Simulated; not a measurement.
# Ca2Zn2, r2SCAN: a self-consistent calculation at fixed positions

Program: an electronic-structure code (development build), plane waves with its own PAW datasets. The cell is a known structure type with other elements put in, then strained and with its atoms displaced. It was generated, and needn't be a real material.

## Input

Lengths are in Å, energies in eV and positions fractional. Keys for the starting density, mixing and convergence are left out.

```yaml
crystal:
  lattice:
    - [5.146828, -0.036148, 0.175913]
    - [-0.043718, 6.07523, -0.034676]
    - [0.216098, -0.030361, 5.481423]
  atoms:
    - { symbol: Ca, position: [0.006501, 0.226375, 0.271922] }
    - { symbol: Ca, position: [0.953335, 0.844924, 0.805826] }
    - { symbol: Zn, position: [0.491945, 0.726073, 0.231595] }
    - { symbol: Zn, position: [0.520149, 0.325864, 0.743518] }
kpoints:
  mp_grid: { grid: [4, 3, 4], shift: [0.5, 0.0, 0.0] }
magnetization:
  spin_polarized: false
scf:
  occupations: { method: fermi_dirac }
  lower_state_search: "off"
hamiltonian:
  pseudopotentials: { kind: paw }
  xc: r2scan
basis:
  ecutwfc: 500
```

## Result

- Free energy: -10292.7294 eV per cell, -2573.1824 eV per atom (its zero depends on the PAW datasets)
- Energy extrapolated to zero smearing: -10292.6693 eV per cell
- Valence electrons: 44
- k-points at the start of the run: 24
- Spin: not polarised

Electrons near each atom are the smooth valence density's integral over a sphere (radii in Å: Ca 1.40, Zn 1.40). The spheres may overlap, only waves up to 11 Å⁻¹ are summed, and the values aren't ionic charges.

| Atom | Electrons |
|---|---|
| Ca 1 | 8.22 |
| Ca 2 | 8.24 |
| Zn 3 | 10.83 |
| Zn 4 | 10.82 |

Long-wave Fourier components of the smooth valence density, as its integral over the cell times exp(-iG·r), in electrons:

| h k l | d, Å | Re | Im |
|---|---|---|---|
| 0 1 0 | 6.074 | -0.76 | -0.24 |
| 0 0 1 | 5.471 | 2.43 | -0.35 |
| 1 0 0 | 5.136 | -5.85 | 2.72 |
| 0 1 -1 | 4.087 | -5.22 | 4.79 |
| 0 1 1 | 4.044 | 7.63 | 3.84 |
| 1 -1 0 | 3.948 | 10.7 | 2.89 |
| 1 1 0 | 3.896 | 10.0 | -1.75 |
| 1 0 1 | 3.889 | -3.18 | 0.00 |
| 1 0 -1 | 3.614 | 4.08 | 1.12 |
| 1 -1 1 | 3.302 | 27.7 | 4.65 |
| 1 1 1 | 3.249 | -26.2 | 5.65 |
| 1 -1 -1 | 3.110 | -23.9 | -5.78 |
| 1 1 -1 | 3.102 | 26.4 | -2.79 |
| 0 2 0 | 3.037 | -20.4 | 7.96 |

This state isn't known to be the ground state.
